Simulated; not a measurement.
# CrS, r2SCAN: a self-consistent calculation at fixed positions

Program: an electronic-structure code (development build), plane waves with its own PAW datasets. The cell is a known structure type with other elements put in, then strained and with its atoms displaced. It was generated, and needn't be a real material.

## Input

Lengths are in Å, energies in eV and positions fractional. Keys for the starting density, mixing and convergence are left out.

```yaml
crystal:
  lattice:
    - [-0.110021, 2.459952, 2.393502]
    - [2.257909, -0.013818, 2.297299]
    - [2.339919, 2.44576, -0.095828]
  atoms:
    - { symbol: Cr, position: [0.483009, 0.475878, 0.519616] }
    - { symbol: S, position: [0.964453, 0.00406, 0.007725] }
kpoints:
  mp_grid: { grid: [6, 7, 6], shift: [0.5, 0.0, 0.5] }
magnetization:
  spin_polarized: true
scf:
  occupations: { method: fermi_dirac }
hamiltonian:
  pseudopotentials: { kind: paw }
  xc: r2scan
basis:
  ecutwfc: 500
```

## Result

- Free energy: -4289.9001 eV per cell, -2144.9501 eV per atom (its zero depends on the PAW datasets)
- Energy extrapolated to zero smearing: -4289.8852 eV per cell
- Valence electrons: 20
- k-points at the start of the run: 126
- Spin: collinear
- Total spin moment of the cell: about 3.6 μB

Electrons near each atom are the smooth valence density's integral over a sphere (radii in Å: Cr 1.40, S 1.32). The spheres may overlap, only waves up to 11 Å⁻¹ are summed, and the values aren't ionic charges. The spin moments are the program's own, from other spheres that don't overlap.

| Atom | Electrons | Spin moment, μB |
|---|---|---|
| Cr 1 | 13.55 | 3.12 |
| S 2 | 5.77 | 0.02 |

Long-wave Fourier components of the smooth valence density, as the integral over the cell of the density times exp(-iG·r), in electrons:

| h k l | d, Å | Re | Im |
|---|---|---|---|
| 1 0 0 | 2.859 | -6.68 | -0.42 |
| 0 0 1 | 2.837 | -6.59 | 1.01 |
| 0 1 0 | 2.705 | -6.49 | -1.40 |
| 1 1 1 | 2.684 | -6.52 | -0.85 |
| 1 0 1 | 2.460 | 9.87 | 0.16 |
| 1 1 0 | 2.387 | 9.24 | 2.34 |
| 0 1 1 | 2.348 | 9.33 | 0.11 |
| 1 0 -1 | 1.746 | 5.85 | 1.38 |
| 0 1 -1 | 1.714 | 5.62 | 1.51 |
| 2 1 1 | 1.713 | 5.65 | 1.43 |
| 1 -1 0 | 1.708 | 5.78 | -0.18 |
| 1 1 2 | 1.689 | 5.67 | 0.09 |
| 1 2 1 | 1.610 | 4.97 | 1.44 |
| 2 0 1 | 1.489 | -4.53 | -0.44 |

This state isn't known to be the ground state.
